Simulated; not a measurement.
# Y4Na4S8, r2SCAN: a self-consistent calculation at fixed positions

Program: an electronic-structure code (development build), plane waves with its own PAW datasets. The cell is a slab in vacuum. It was generated, and needn't be a real material.

## Input

Lengths are in Å, energies in eV and positions fractional. Keys for the starting density, mixing and convergence are left out.

```yaml
crystal:
  lattice:
    - [6.936694, 0.0, 0.0]
    - [-1.223295, -6.859679, 0.0]
    - [0.0, 0.0, 17.530508]
  atoms:
    - { symbol: "Y", position: [0.64425, 0.459774, 0.047909] }
    - { symbol: "Y", position: [0.181068, 0.35427, 0.147164] }
    - { symbol: "Y", position: [0.638995, 0.302712, 0.252667] }
    - { symbol: "Y", position: [0.103928, 0.205977, 0.366369] }
    - { symbol: Na, position: [0.391909, 0.890966, 0.093604] }
    - { symbol: Na, position: [0.866616, 0.855763, 0.210312] }
    - { symbol: Na, position: [0.362005, 0.729096, 0.296231] }
    - { symbol: Na, position: [0.907221, 0.682085, 0.413047] }
    - { symbol: S, position: [0.07717, 0.67469, 0.055648] }
    - { symbol: S, position: [0.524867, 0.650238, 0.196305] }
    - { symbol: S, position: [0.99248, 0.527245, 0.263738] }
    - { symbol: S, position: [0.494361, 0.48101, 0.379796] }
    - { symbol: S, position: [0.332877, 0.293105, 0.010585] }
    - { symbol: S, position: [0.809825, 0.190489, 0.133544] }
    - { symbol: S, position: [0.286059, 0.121053, 0.230081] }
    - { symbol: S, position: [0.73496, 0.017628, 0.367112] }
kpoints:
  mp_grid: { grid: [3, 3, 1], shift: [0.5, 0.5, 0.0] }
magnetization:
  spin_polarized: false
scf:
  occupations: { method: methfessel_paxton, width: 0.2591 }
  lower_state_search: "off"
hamiltonian:
  pseudopotentials: { kind: paw }
  xc: r2scan
basis:
  ecutwfc: 500
```

## Result

- Free energy: -28662.5959 eV per cell, -1791.4122 eV per atom (its zero depends on the PAW datasets)
- Energy extrapolated to zero smearing: -28662.6098 eV per cell
- Valence electrons: 128
- k-points at the start of the run: 5
- Spin: not polarised

Electrons near each atom are the smooth valence density's integral over a sphere (radii in Å: Y 1.40, Na 1.40, S 1.32). The spheres may overlap, only waves up to 11 Å⁻¹ are summed, and the values aren't ionic charges.

| Atom | Electrons |
|---|---|
| Y 1 | 8.82 |
| Y 2 | 8.93 |
| Y 3 | 8.85 |
| Y 4 | 8.66 |
| Na 5 | 8.30 |
| Na 6 | 8.31 |
| Na 7 | 8.59 |
| Na 8 | 8.16 |
| S 9 | 5.22 |
| S 10 | 5.43 |
| S 11 | 5.36 |
| S 12 | 5.26 |
| S 13 | 5.42 |
| S 14 | 5.45 |
| S 15 | 5.54 |
| S 16 | 5.26 |

Long-wave Fourier components of the smooth valence density, as its integral over the cell times exp(-iG·r), in electrons:

| h k l | d, Å | Re | Im |
|---|---|---|---|
| 0 0 1 | 17.530 | 18.3 | -89.3 |
| 0 0 2 | 8.765 | -19.2 | -7.25 |
| 0 1 0 | 6.860 | -14.4 | -4.33 |
| 1 0 0 | 6.829 | -2.93 | -1.66 |
| 0 1 1 | 6.388 | -7.33 | 0.69 |
| 0 1 -1 | 6.388 | -3.20 | -11.4 |
| 1 0 1 | 6.363 | -9.91 | -6.44 |
| 1 0 -1 | 6.363 | -10.3 | -8.26 |
| 0 0 3 | 5.843 | 10.3 | -14.0 |
| 0 1 2 | 5.402 | -7.61 | 0.27 |
| 0 1 -2 | 5.402 | -3.54 | 0.52 |
| 1 0 2 | 5.387 | -4.00 | 4.71 |
| 1 0 -2 | 5.387 | 4.13 | -8.06 |
| 1 -1 0 | 5.330 | 7.44 | -2.72 |

This state isn't known to be the ground state.
